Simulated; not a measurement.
# HgBa, r2SCAN: a self-consistent calculation at fixed positions

Program: an electronic-structure code (development build), plane waves with its own PAW datasets. The cell is a known structure type with other elements put in, at an estimated volume. It was generated, and needn't be a real material.

## Input

Lengths are in Å, energies in eV and positions fractional. Keys for the starting density, mixing and convergence are left out.

```yaml
crystal:
  lattice:
    - [4.02194, 0.0, 0.0]
    - [0.0, 4.02194, 0.0]
    - [0.0, 0.0, 4.02194]
  atoms:
    - { symbol: Hg, position: [0.0, 0.0, 0.0] }
    - { symbol: Ba, position: [0.5, 0.5, 0.5] }
kpoints:
  mp_grid: { grid: [5, 5, 5], shift: [0.0, 0.0, 0.0] }
magnetization:
  spin_polarized: false
scf:
  occupations: { method: gaussian, width: 0.0786 }
  lower_state_search: "off"
hamiltonian:
  pseudopotentials: { kind: paw }
  xc: r2scan
basis:
  ecutwfc: 500
```

## Result

- Free energy: -19793.3956 eV per cell, -9896.6978 eV per atom (its zero depends on the PAW datasets)
- Energy extrapolated to zero smearing: -19793.3927 eV per cell
- Valence electrons: 30
- k-points at the start of the run: 10
- Spin: not polarised

Electrons near each atom are the smooth valence density's integral over a sphere (radii in Å: Hg 1.40, Ba 1.40). The spheres may overlap, only waves up to 11 Å⁻¹ are summed, and the values aren't ionic charges.

| Atom | Electrons |
|---|---|
| Hg 1 | 18.64 |
| Ba 2 | 7.39 |

Long-wave Fourier components of the smooth valence density, as its integral over the cell times exp(-iG·r), in electrons:

| h k l | d, Å | Re | Im |
|---|---|---|---|
| 0 0 1 | 4.022 | 10.1 | 0.00 |
| 0 1 0 | 4.022 | 10.1 | 0.00 |
| 1 0 0 | 4.022 | 10.1 | 0.00 |
| 0 1 1 | 2.844 | 15.0 | 0.00 |
| 0 1 -1 | 2.844 | 15.0 | 0.00 |
| 1 0 1 | 2.844 | 15.0 | 0.00 |
| 1 0 -1 | 2.844 | 15.0 | 0.00 |
| 1 1 0 | 2.844 | 15.0 | 0.00 |
| 1 -1 0 | 2.844 | 15.0 | 0.00 |
| 1 1 1 | 2.322 | 7.60 | 0.00 |
| 1 1 -1 | 2.322 | 7.60 | 0.00 |
| 1 -1 1 | 2.322 | 7.60 | 0.00 |
| 1 -1 -1 | 2.322 | 7.60 | 0.00 |
| 0 0 2 | 2.011 | 8.77 | 0.00 |

This state isn't known to be the ground state.
